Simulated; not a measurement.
# Ru4Si4Ti4, PBE: a self-consistent calculation at fixed positions

Program: an electronic-structure code (development build), plane waves with its own PAW datasets. The cell is a known structure type with other elements put in, then strained and with its atoms displaced. It was generated, and needn't be a real material.

## Input

Lengths are in Å, energies in eV and positions fractional. Keys for the starting density, mixing and convergence are left out.

```yaml
crystal:
  lattice:
    - [6.253232, -0.005725, -0.026291]
    - [-0.006535, 7.026451, -0.09729]
    - [-0.015692, -0.050879, 3.778695]
  atoms:
    - { symbol: Ru, position: [0.134739, 0.556382, 0.227751] }
    - { symbol: Ru, position: [0.859141, 0.430812, 0.726939] }
    - { symbol: Ru, position: [0.624559, 0.932547, 0.227793] }
    - { symbol: Ru, position: [0.349895, 0.05723, 0.762282] }
    - { symbol: Si, position: [0.750239, 0.618127, 0.235239] }
    - { symbol: Si, position: [0.226607, 0.381418, 0.746186] }
    - { symbol: Si, position: [0.27152, 0.880306, 0.292185] }
    - { symbol: Si, position: [0.743351, 0.127693, 0.713894] }
    - { symbol: Ti, position: [0.020939, 0.194285, 0.222879] }
    - { symbol: Ti, position: [0.996291, 0.813318, 0.734677] }
    - { symbol: Ti, position: [0.506333, 0.320408, 0.238011] }
    - { symbol: Ti, position: [0.492643, 0.678701, 0.735284] }
kpoints:
  mp_grid: { grid: [3, 3, 5], shift: [0.5, 0.0, 0.5] }
magnetization:
  spin_polarized: false
scf:
  occupations: { method: fermi_dirac }
  lower_state_search: "off"
hamiltonian:
  pseudopotentials: { kind: paw }
  xc: pbe
basis:
  ecutwfc: 420
```

## Result

- Free energy: -36064.5689 eV per cell, -3005.3807 eV per atom (its zero depends on the PAW datasets)
- Energy extrapolated to zero smearing: -36064.4214 eV per cell
- Valence electrons: 128
- k-points at the start of the run: 23
- Spin: not polarised

Electrons near each atom are the smooth valence density's integral over a sphere (radii in Å: Ru 1.40, Si 1.40, Ti 1.40). The spheres may overlap, only waves up to 11 Å⁻¹ are summed, and the values aren't ionic charges.

| Atom | Electrons |
|---|---|
| Ru 1 | 15.70 |
| Ru 2 | 15.77 |
| Ru 3 | 15.67 |
| Ru 4 | 15.70 |
| Si 5 | 4.18 |
| Si 6 | 4.36 |
| Si 7 | 4.44 |
| Si 8 | 4.11 |
| Ti 9 | 11.11 |
| Ti 10 | 11.00 |
| Ti 11 | 11.03 |
| Ti 12 | 11.11 |

Long-wave Fourier components of the smooth valence density, as its integral over the cell times exp(-iG·r), in electrons:

| h k l | d, Å | Re | Im |
|---|---|---|---|
| 0 1 0 | 7.024 | -1.53 | -0.55 |
| 1 0 0 | 6.253 | -0.18 | -2.27 |
| 1 -1 0 | 4.675 | -15.8 | 0.17 |
| 1 1 0 | 4.666 | -16.6 | -3.96 |
| 0 0 1 | 3.777 | 2.13 | 0.16 |
| 0 2 0 | 3.512 | 9.02 | 2.82 |
| 0 1 -1 | 3.365 | 10.4 | -2.59 |
| 0 1 1 | 3.290 | -7.00 | -0.65 |
| 1 0 -1 | 3.245 | -0.25 | -3.21 |
| 1 0 1 | 3.221 | -1.17 | -0.39 |
| 2 0 0 | 3.127 | 18.6 | -2.31 |
| 1 -2 0 | 3.065 | 16.2 | -1.37 |
| 1 2 0 | 3.060 | -19.2 | -1.82 |
| 1 1 -1 | 2.972 | -25.2 | -1.33 |

This state isn't known to be the ground state.
